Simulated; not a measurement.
# Si2O6Na4, r2SCAN: a self-consistent calculation at fixed positions

Program: an electronic-structure code (development build), plane waves with its own PAW datasets. The cell matches entry 2310858 of the Crystallography Open Database, at 0.998 times its volume per atom.

## Input

Lengths are in Å, energies in eV and positions fractional. Keys for the starting density, mixing and convergence are left out.

```yaml
crystal:
  lattice:
    - [5.21114454, 3.0077747, 0.0]
    - [5.21114454, -3.0077747, 0.0]
    - [0.0, 0.0, -4.80644396]
  atoms:
    - { symbol: Si, position: [0.166, 0.834, 0.437] }
    - { symbol: Si, position: [0.834, 0.166, 0.937] }
    - { symbol: O, position: [0.416, 0.844, 0.5] }
    - { symbol: O, position: [0.584, 0.156, 0.0] }
    - { symbol: O, position: [0.156, 0.584, 0.5] }
    - { symbol: O, position: [0.844, 0.416, 0.0] }
    - { symbol: Na, position: [0.505, 0.827, 0.0] }
    - { symbol: Na, position: [0.495, 0.173, 0.5] }
    - { symbol: Na, position: [0.173, 0.495, 0.0] }
    - { symbol: Na, position: [0.827, 0.505, 0.5] }
    - { symbol: O, position: [0.077, 0.923, 0.105] }
    - { symbol: O, position: [0.923, 0.077, 0.605] }
kpoints:
  mp_grid: { grid: [4, 4, 4], shift: [0.0, 0.0, 0.5] }
magnetization:
  spin_polarized: false
scf:
  occupations: { method: fermi_dirac }
  lower_state_search: "off"
hamiltonian:
  pseudopotentials: { kind: paw }
  xc: r2scan
basis:
  ecutwfc: 500
```

## Result

- Free energy: -10658.8736 eV per cell, -888.2395 eV per atom (its zero depends on the PAW datasets)
- Energy extrapolated to zero smearing: -10658.8736 eV per cell
- Valence electrons: 80
- k-points at the start of the run: 14
- Spin: not polarised

Electrons near each atom are the smooth valence density's integral over a sphere (radii in Å: Si 1.40, O 0.95, Na 1.40). The spheres may overlap, only waves up to 11 Å⁻¹ are summed, and the values aren't ionic charges.

| Atom | Electrons |
|---|---|
| Si 1 | 7.51 |
| Si 2 | 7.51 |
| O 3 | 5.89 |
| O 4 | 5.89 |
| O 5 | 5.89 |
| O 6 | 5.89 |
| Na 7 | 8.44 |
| Na 8 | 8.44 |
| Na 9 | 8.44 |
| Na 10 | 8.44 |
| O 11 | 5.99 |
| O 12 | 5.99 |

Long-wave Fourier components of the smooth valence density, as its integral over the cell times exp(-iG·r), in electrons:

| h k l | d, Å | Re | Im |
|---|---|---|---|
| 1 1 0 | 5.211 | -1.07 | 0.00 |
| 1 0 0 | 5.210 | 0.35 | 0.00 |
| 0 1 0 | 5.210 | 0.35 | 0.00 |
| 1 0 1 | 3.533 | -3.73 | -0.12 |
| 1 0 -1 | 3.533 | 3.73 | -0.12 |
| 0 1 1 | 3.533 | 3.73 | 0.12 |
| 0 1 -1 | 3.533 | -3.73 | 0.12 |
| 1 2 0 | 3.008 | 26.5 | 0.00 |
| 2 1 0 | 3.008 | 26.5 | 0.00 |
| 1 -1 0 | 3.008 | -24.2 | 0.00 |
| 2 2 0 | 2.606 | -20.3 | 0.00 |
| 2 0 0 | 2.605 | 10.5 | 0.00 |
| 0 2 0 | 2.605 | 10.5 | 0.00 |
| 1 2 1 | 2.550 | 2.60 | -6.63 |

This state isn't known to be the ground state.
